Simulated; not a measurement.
# EuOH2S, HSE06: a self-consistent calculation at fixed positions

Program: an electronic-structure code (development build), plane waves with its own PAW datasets. The system is an isolated atom, molecule or cluster in a periodic box.

## Input

Lengths are in Å, energies in eV and positions fractional. Keys for the starting density, mixing and convergence are left out.

```yaml
crystal:
  lattice:
    - [17.084997, 0.0, 0.0]
    - [0.0, 17.084997, 0.0]
    - [0.0, 0.0, 17.084997]
  atoms:
    - { symbol: Eu, position: [0.5, 0.5, 0.5], spin: 7 }
    - { symbol: O, position: [0.630342725, 0.5, 0.590422727] }
    - { symbol: H, position: [0.63244265, 0.5, 0.647158837] }
    - { symbol: H, position: [0.684221412, 0.5, 0.572520688] }
    - { symbol: S, position: [0.368268792, 0.5, 0.591385959] }
kpoints:
  mp_grid: { grid: [1, 1, 1], shift: [0, 0, 0] }
magnetization:
  spin_polarized: true
scf:
  occupations: { method: fermi_dirac }
hamiltonian:
  pseudopotentials: { kind: paw }
  xc: hse06
total_charge: -1
basis:
  ecutwfc: 420
```

## Result

- Free energy: -10271.9860 eV per cell, -2054.3972 eV per atom (its zero depends on the PAW datasets)
- Valence electrons: 32
- k-points at the start of the run: 1
- Spin: collinear
- Total spin moment of the cell: about 8.0 μB

Electrons near each atom are the smooth valence density's integral over a sphere (radii in Å: Eu 1.40, O 0.95, H 0.66, S 1.32). The spheres may overlap, only waves up to 11 Å⁻¹ are summed, and the values aren't ionic charges. The spin moments are the program's own, from other spheres that don't overlap.

| Atom | Electrons | Spin moment, μB |
|---|---|---|
| Eu 1 | 14.82 | 6.91 |
| O 2 | 6.00 | 0.00 |
| H 3 | 1.04 | 0.00 |
| H 4 | 1.04 | 0.00 |
| S 5 | 5.14 | -0.01 |

Long-wave Fourier components of the smooth valence density, as its integral over the cell times exp(-iG·r), in electrons:

| h k l | d, Å | Re | Im |
|---|---|---|---|
| 0 0 1 | 17.085 | -28.7 | 7.90 |
| 0 1 0 | 17.085 | -31.2 | 0.00 |
| 1 0 0 | 17.085 | -26.2 | 1.08 |
| 0 1 1 | 12.081 | 28.0 | -7.75 |
| 0 1 -1 | 12.081 | 28.0 | 7.75 |
| 1 0 1 | 12.081 | 23.4 | -6.03 |
| 1 0 -1 | 12.081 | 24.4 | 4.27 |
| 1 1 0 | 12.081 | 25.5 | -1.13 |
| 1 -1 0 | 12.081 | 25.5 | -1.13 |
| 1 1 1 | 9.864 | -22.8 | 5.98 |
| 1 1 -1 | 9.864 | -23.9 | -4.12 |
| 1 -1 1 | 9.864 | -22.8 | 5.98 |
| 1 -1 -1 | 9.864 | -23.9 | -4.12 |
| 0 0 2 | 8.543 | 20.6 | -12.3 |

This state isn't known to be the ground state.
